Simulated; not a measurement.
# S2Ag2, PBE: a self-consistent calculation at fixed positions

Program: an electronic-structure code (development build), plane waves with its own PAW datasets. The cell is a known structure type with other elements put in, at an estimated volume. It was generated, and needn't be a real material.

## Input

Lengths are in Å, energies in eV and positions fractional. Keys for the starting density, mixing and convergence are left out.

```yaml
crystal:
  lattice:
    - [0.0, 3.577689, 3.577689]
    - [3.577689, 0.0, 3.577689]
    - [3.577689, 3.577689, 0.0]
  atoms:
    - { symbol: S, position: [0.0, 0.0, 0.0] }
    - { symbol: S, position: [0.25, 0.25, 0.25] }
    - { symbol: Ag, position: [0.5, 0.5, 0.5] }
    - { symbol: Ag, position: [0.75, 0.75, 0.75] }
kpoints:
  mp_grid: { grid: [4, 4, 4], shift: [0.0, 0.0, 0.0] }
magnetization:
  spin_polarized: false
scf:
  occupations: { method: fermi_dirac }
  lower_state_search: "off"
hamiltonian:
  pseudopotentials: { kind: paw }
  xc: pbe
basis:
  ecutwfc: 420
```

## Result

- Free energy: -16982.2921 eV per cell, -4245.5730 eV per atom (its zero depends on the PAW datasets)
- Energy extrapolated to zero smearing: -16982.2106 eV per cell
- Valence electrons: 50
- k-points at the start of the run: 8
- Spin: not polarised

Electrons near each atom are the smooth valence density's integral over a sphere (radii in Å: S 1.32, Ag 1.40). The spheres may overlap, only waves up to 11 Å⁻¹ are summed, and the values aren't ionic charges.

| Atom | Electrons |
|---|---|
| S 1 | 4.87 |
| S 2 | 4.87 |
| Ag 3 | 17.76 |
| Ag 4 | 17.76 |

Long-wave Fourier components of the smooth valence density, as its integral over the cell times exp(-iG·r), in electrons:

| h k l | d, Å | Re | Im |
|---|---|---|---|
| 0 1 0 | 4.131 | -11.2 | 11.2 |
| 1 0 0 | 4.131 | -11.2 | 11.2 |
| 1 1 1 | 4.131 | -11.2 | -11.2 |
| 0 0 1 | 4.131 | -11.2 | 11.2 |
| 0 1 -1 | 2.530 | 25.4 | 0.00 |
| 1 0 -1 | 2.530 | 25.4 | 0.00 |
| 1 1 2 | 2.530 | 25.4 | 0.00 |
| 1 2 1 | 2.530 | 25.4 | 0.00 |
| 1 -1 0 | 2.530 | 25.4 | 0.00 |
| 2 1 1 | 2.530 | 25.4 | 0.00 |
| 0 2 1 | 2.157 | -8.24 | -8.24 |
| 1 1 -1 | 2.157 | -8.24 | 8.24 |
| 1 2 0 | 2.157 | -8.24 | -8.24 |
| 1 2 2 | 2.157 | -8.24 | 8.24 |

This state isn't known to be the ground state.
